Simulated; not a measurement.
# Al3LaS2, r2SCAN: a self-consistent calculation at fixed positions

Program: an electronic-structure code (development build), plane waves with its own PAW datasets. The cell is a known structure type with other elements put in, at an estimated volume. It was generated, and needn't be a real material.

## Input

Lengths are in Å, energies in eV and positions fractional. Keys for the starting density, mixing and convergence are left out.

```yaml
crystal:
  lattice:
    - [5.72606, 0.0, 0.0]
    - [-2.86303, 4.958917, 0.0]
    - [0.0, 0.0, 4.424592]
  atoms:
    - { symbol: Al, position: [0.5, 0.0, 0.5] }
    - { symbol: Al, position: [0.5, 0.5, 0.5] }
    - { symbol: Al, position: [0.0, 0.5, 0.5] }
    - { symbol: La, position: [0.0, 0.0, 0.0] }
    - { symbol: S, position: [0.3333, 0.6667, 0.0] }
    - { symbol: S, position: [0.6666, 0.3333, 0.0] }
kpoints:
  mp_grid: { grid: [4, 4, 4], shift: [0.0, 0.0, 0.5] }
magnetization:
  spin_polarized: false
scf:
  occupations: { method: fermi_dirac, width: 0.0705 }
  lower_state_search: "off"
hamiltonian:
  pseudopotentials: { kind: paw }
  xc: r2scan
total_charge: 1
basis:
  ecutwfc: 500
```

## Result

- Free energy: -9710.1908 eV per cell, -1618.3651 eV per atom (its zero depends on the PAW datasets)
- Energy extrapolated to zero smearing: -9710.1732 eV per cell
- Valence electrons: 31
- k-points at the start of the run: 14
- Spin: not polarised

Electrons near each atom are the smooth valence density's integral over a sphere (radii in Å: Al 1.40, La 1.40, S 1.32). The spheres may overlap, only waves up to 11 Å⁻¹ are summed, and the values aren't ionic charges.

| Atom | Electrons |
|---|---|
| Al 1 | 1.81 |
| Al 2 | 1.81 |
| Al 3 | 1.81 |
| La 4 | 7.97 |
| S 5 | 5.25 |
| S 6 | 5.25 |

Long-wave Fourier components of the smooth valence density, as its integral over the cell times exp(-iG·r), in electrons:

| h k l | d, Å | Re | Im |
|---|---|---|---|
| 0 1 0 | 4.959 | 1.10 | 0.00 |
| 1 0 0 | 4.959 | 1.10 | 0.00 |
| 1 -1 0 | 4.959 | 1.10 | 0.00 |
| 0 0 1 | 4.425 | 10.5 | 0.00 |
| 0 1 1 | 3.301 | 2.11 | 0.00 |
| 0 1 -1 | 3.301 | 2.11 | 0.00 |
| 1 0 1 | 3.301 | 2.11 | 0.00 |
| 1 0 -1 | 3.301 | 2.11 | 0.00 |
| 1 -1 1 | 3.301 | 2.11 | 0.00 |
| 1 -1 -1 | 3.301 | 2.11 | 0.00 |
| 1 1 0 | 2.863 | 8.09 | 0.00 |
| 1 -2 0 | 2.863 | 8.09 | 0.00 |
| 2 -1 0 | 2.863 | 8.09 | 0.00 |
| 0 2 0 | 2.479 | 1.02 | 0.00 |

This state isn't known to be the ground state.
